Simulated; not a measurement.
# BiTbAu, a composed functional: a self-consistent calculation at fixed positions

Program: an electronic-structure code (development build), plane waves with its own PAW datasets. The cell is a known structure type with other elements put in, then strained and with its atoms displaced. It was generated, and needn't be a real material.

## Input

Lengths are in Å, energies in eV and positions fractional. Keys for the starting density, mixing and convergence are left out.

```yaml
crystal:
  lattice:
    - [0.013517, 3.375249, 3.451972]
    - [3.381545, 0.010759, 3.45473]
    - [3.321675, 3.318138, 0.070629]
  atoms:
    - { symbol: Bi, position: [0.983253, 0.07067, 0.019479] }
    - { symbol: Tb, position: [0.479551, 0.555878, 0.507929] }
    - { symbol: Au, position: [0.243972, 0.219983, 0.296791] }
kpoints:
  mp_grid: { grid: [5, 5, 5], shift: [0.5, 0.0, 0.0] }
magnetization:
  spin_polarized: false
scf:
  occupations: { method: fermi_dirac }
  lower_state_search: "off"
hamiltonian:
  pseudopotentials: { kind: paw }
  xc: { exchange: { slater: 0.23, rpbe: 0.77 }, correlation: lyp }
basis:
  ecutwfc: 420
```

## Result

- Free energy: -35232.2827 eV per cell, -11744.0942 eV per atom (its zero depends on the PAW datasets)
- Energy extrapolated to zero smearing: -35231.8642 eV per cell
- Valence electrons: 53
- k-points at the start of the run: 63
- Spin: not polarised

Electrons near each atom are the smooth valence density's integral over a sphere (radii in Å: Bi 1.40, Tb 1.40, Au 1.40). The spheres may overlap, only waves up to 11 Å⁻¹ are summed, and the values aren't ionic charges.

| Atom | Electrons |
|---|---|
| Bi 1 | 13.04 |
| Tb 2 | 17.02 |
| Au 3 | 18.11 |

Long-wave Fourier components of the smooth valence density, as its integral over the cell times exp(-iG·r), in electrons:

| h k l | d, Å | Re | Im |
|---|---|---|---|
| 1 1 1 | 3.924 | -3.36 | 13.4 |
| 0 1 0 | 3.908 | -1.25 | -13.5 |
| 1 0 0 | 3.904 | -3.19 | -14.9 |
| 0 0 1 | 3.817 | -7.89 | -13.9 |
| 1 1 0 | 3.417 | 8.32 | -8.74 |
| 0 1 1 | 3.344 | 6.34 | -8.32 |
| 1 0 1 | 3.341 | 9.01 | 4.08 |
| 1 2 1 | 2.417 | 20.7 | -9.15 |
| 2 1 1 | 2.413 | 24.5 | -3.73 |
| 1 -1 0 | 2.380 | 22.4 | 6.02 |
| 0 1 -1 | 2.365 | 22.5 | -0.41 |
| 1 0 -1 | 2.364 | 23.5 | 5.93 |
| 1 1 2 | 2.347 | 22.1 | -9.28 |
| 2 2 1 | 2.074 | -2.71 | -6.74 |

This state isn't known to be the ground state.
